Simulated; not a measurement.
# LaSb, PBE with spin-orbit coupling: a self-consistent calculation at fixed positions

Program: an electronic-structure code (development build), plane waves with its own PAW datasets. The cell matches entry 1537613 of the Crystallography Open Database, at 1.019 times its volume per atom.

## Input

Lengths are in Å, energies in eV and positions fractional. Keys for the starting density, mixing and convergence are left out.

```yaml
crystal:
  lattice:
    - [0.0, 3.26531843, 3.26531843]
    - [3.26531843, 0.0, 3.26531843]
    - [3.26531843, 3.26531843, 0.0]
  atoms:
    - { symbol: La, position: [0.0, 0.0, 0.0] }
    - { symbol: Sb, position: [0.5, 0.5, 0.5] }
kpoints:
  mp_grid: { grid: [5, 5, 5], shift: [0.0, 0.0, 0.0] }
magnetization:
  noncollinear: true
  spin_orbit: true
scf:
  occupations: { method: fermi_dirac, width: 0.0115 }
hamiltonian:
  pseudopotentials: { kind: paw_fr }
  xc: pbe
basis:
  ecutwfc: 420
```

## Result

- Free energy: -12744.8573 eV per cell, -6372.4287 eV per atom (its zero depends on the PAW datasets)
- Energy extrapolated to zero smearing: -12744.8566 eV per cell
- Valence electrons: 26
- k-points at the start of the run: 10
- Spin: spinor wavefunctions, with every site's spin moment under 0.01 μB

Electrons near each atom are the smooth valence density's integral over a sphere (radii in Å: La 1.40, Sb 1.40). The spheres may overlap, only waves up to 11 Å⁻¹ are summed, and the values aren't ionic charges.

| Atom | Electrons |
|---|---|
| La 1 | 8.16 |
| Sb 2 | 13.25 |

Long-wave Fourier components of the smooth valence density, as its integral over the cell times exp(-iG·r), in electrons:

| h k l | d, Å | Re | Im |
|---|---|---|---|
| 0 1 0 | 3.771 | -5.08 | 0.00 |
| 1 0 0 | 3.771 | -5.08 | 0.00 |
| 1 1 1 | 3.771 | -5.08 | 0.00 |
| 0 0 1 | 3.771 | -5.08 | 0.00 |
| 1 1 0 | 3.265 | 14.1 | 0.00 |
| 0 1 1 | 3.265 | 14.1 | 0.00 |
| 1 0 1 | 3.265 | 14.1 | 0.00 |
| 1 2 1 | 2.309 | 9.14 | 0.00 |
| 1 -1 0 | 2.309 | 9.14 | 0.00 |
| 2 1 1 | 2.309 | 9.14 | 0.00 |
| 0 1 -1 | 2.309 | 9.14 | 0.00 |
| 1 0 -1 | 2.309 | 9.14 | 0.00 |
| 1 1 2 | 2.309 | 9.14 | 0.00 |
| 0 2 1 | 1.969 | -4.28 | 0.00 |

This state isn't known to be the ground state.
